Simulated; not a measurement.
# Er4Ga4Co2, PBE: a self-consistent calculation at fixed positions

Program: an electronic-structure code (development build), plane waves with its own PAW datasets. The cell is disordered. It was generated, and needn't be a real material.

## Input

Lengths are in Å, energies in eV and positions fractional. Keys for the starting density, mixing and convergence are left out.

```yaml
crystal:
  lattice:
    - [5.018796, 0.849444, -0.351677]
    - [-1.504639, 6.093283, 1.13656]
    - [-0.187235, 0.590487, 7.048336]
  atoms:
    - { symbol: Er, position: [0.621277, 0.503945, 0.180877] }
    - { symbol: Er, position: [0.657672, 0.356441, 0.780515] }
    - { symbol: Er, position: [0.137114, 0.071786, 0.922971] }
    - { symbol: Er, position: [0.164979, 0.501548, 0.471633] }
    - { symbol: Ga, position: [0.095975, 0.992422, 0.345667] }
    - { symbol: Ga, position: [0.685507, 0.118166, 0.488156] }
    - { symbol: Ga, position: [0.741777, 0.740022, 0.501644] }
    - { symbol: Ga, position: [0.698176, 0.821931, 0.813416] }
    - { symbol: Co, position: [0.110317, 0.610039, 0.996415] }
    - { symbol: Co, position: [0.529737, 0.942897, 0.211948] }
kpoints:
  mp_grid: { grid: [4, 3, 3], shift: [0.5, 0.0, 0.0] }
magnetization:
  spin_polarized: false
scf:
  occupations: { method: fermi_dirac }
  lower_state_search: "off"
hamiltonian:
  pseudopotentials: { kind: paw }
  xc: pbe
basis:
  ecutwfc: 420
```

## Result

- Free energy: -73727.5856 eV per cell, -7372.7586 eV per atom (its zero depends on the PAW datasets)
- Energy extrapolated to zero smearing: -73726.4584 eV per cell
- Valence electrons: 174
- k-points at the start of the run: 18
- Spin: not polarised

Electrons near each atom are the smooth valence density's integral over a sphere (radii in Å: Er 1.40, Ga 1.40, Co 1.39). The spheres may overlap, only waves up to 11 Å⁻¹ are summed, and the values aren't ionic charges.

| Atom | Electrons |
|---|---|
| Er 1 | 20.07 |
| Er 2 | 20.15 |
| Er 3 | 20.08 |
| Er 4 | 20.03 |
| Ga 5 | 11.97 |
| Ga 6 | 12.20 |
| Ga 7 | 12.49 |
| Ga 8 | 12.13 |
| Co 9 | 16.26 |
| Co 10 | 16.50 |

Long-wave Fourier components of the smooth valence density, as its integral over the cell times exp(-iG·r), in electrons:

| h k l | d, Å | Re | Im |
|---|---|---|---|
| 0 0 1 | 6.813 | 3.98 | -7.56 |
| 0 1 0 | 6.139 | -6.21 | 7.40 |
| 0 1 1 | 5.291 | 16.8 | -1.84 |
| 1 0 0 | 5.074 | -4.66 | 17.3 |
| 1 0 -1 | 4.193 | 11.2 | -20.7 |
| 0 1 -1 | 4.068 | -10.6 | 4.22 |
| 1 -1 0 | 4.046 | 4.10 | -7.32 |
| 1 0 1 | 3.956 | -9.96 | -1.07 |
| 1 -1 -1 | 3.870 | 0.03 | -28.1 |
| 1 1 0 | 3.789 | -0.47 | 0.78 |
| 1 1 1 | 3.485 | 4.89 | -18.6 |
| 0 0 2 | 3.406 | 9.43 | 23.9 |
| 0 1 2 | 3.371 | -2.32 | 29.9 |
| 1 -1 1 | 3.186 | 11.7 | -17.0 |

This state isn't known to be the ground state.
